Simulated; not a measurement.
# Mn4Dy2Si4, PBE: a self-consistent calculation at fixed positions

Program: an electronic-structure code (development build), plane waves with its own PAW datasets. The cell is strained, with displaced atoms. It was generated, and needn't be a real material.

## Input

Lengths are in Å, energies in eV and positions fractional. Keys for the starting density, mixing and convergence are left out.

```yaml
crystal:
  lattice:
    - [-1.948211, 2.010291, 5.302359]
    - [4.064872, 0.018392, 0.056286]
    - [0.036785, 7.892777, 0.069457]
  atoms:
    - { symbol: Mn, position: [0.483585, 0.214036, 0.6367] }
    - { symbol: Mn, position: [0.491757, 0.26112, 0.092907] }
    - { symbol: Mn, position: [0.494829, 0.738905, 0.853811] }
    - { symbol: Mn, position: [0.530604, 0.77787, 0.337621] }
    - { symbol: Dy, position: [0.009568, 0.974515, 0.013372] }
    - { symbol: Dy, position: [0.049494, 0.014668, 0.513454] }
    - { symbol: Si, position: [0.813892, 0.435252, 0.295243] }
    - { symbol: Si, position: [0.768143, 0.401543, 0.800457] }
    - { symbol: Si, position: [0.258874, 0.607987, 0.181425] }
    - { symbol: Si, position: [0.253161, 0.572689, 0.668528] }
kpoints:
  mp_grid: { grid: [4, 5, 3], shift: [0.5, 0.0, 0.0] }
magnetization:
  spin_polarized: true
scf:
  occupations: { method: fermi_dirac }
hamiltonian:
  pseudopotentials: { kind: paw }
  xc: pbe
basis:
  ecutwfc: 420
```

## Result

- Free energy: -39353.1971 eV per cell, -3935.3197 eV per atom (its zero depends on the PAW datasets)
- Energy extrapolated to zero smearing: -39352.9480 eV per cell
- Valence electrons: 116
- k-points at the start of the run: 30
- Spin: collinear
- Total spin moment of the cell: about 17.7 μB

Electrons near each atom are the smooth valence density's integral over a sphere (radii in Å: Mn 1.40, Dy 1.40, Si 1.40). The spheres may overlap, only waves up to 11 Å⁻¹ are summed, and the values aren't ionic charges. The spin moments are the program's own, from other spheres that don't overlap.

| Atom | Electrons | Spin moment, μB |
|---|---|---|
| Mn 1 | 14.64 | 1.90 |
| Mn 2 | 14.69 | 1.96 |
| Mn 3 | 14.67 | 2.06 |
| Mn 4 | 14.52 | 2.24 |
| Dy 5 | 17.82 | 4.68 |
| Dy 6 | 17.83 | 4.67 |
| Si 7 | 3.47 | -0.09 |
| Si 8 | 3.65 | -0.07 |
| Si 9 | 3.84 | -0.07 |
| Si 10 | 3.74 | -0.07 |

Long-wave Fourier components of the smooth valence density, as the integral over the cell of the density times exp(-iG·r), in electrons:

| h k l | d, Å | Re | Im |
|---|---|---|---|
| 0 0 1 | 7.356 | 3.59 | 1.94 |
| 1 0 1 | 5.316 | 0.10 | 0.36 |
| 1 0 0 | 5.311 | -18.7 | -6.36 |
| 0 1 0 | 3.831 | 25.7 | 1.28 |
| 1 -1 0 | 3.760 | 24.6 | -5.67 |
| 1 0 2 | 3.720 | 23.4 | -10.3 |
| 1 0 -1 | 3.714 | -5.68 | 5.04 |
| 0 0 2 | 3.678 | 17.8 | -6.37 |
| 0 1 1 | 3.594 | -0.20 | 2.42 |
| 1 -1 1 | 3.539 | 5.15 | -2.67 |
| 0 1 -1 | 3.231 | -7.01 | 2.03 |
| 1 -1 -1 | 3.185 | -0.79 | 0.00 |
| 2 0 1 | 2.849 | 1.61 | 8.93 |
| 0 1 2 | 2.843 | -11.4 | -13.0 |

A later search on this cell and these settings reached a state 3.8 meV per atom lower, so the state above isn't the ground state. An open f shell has many self-consistent states, and a run often ends in a higher one.
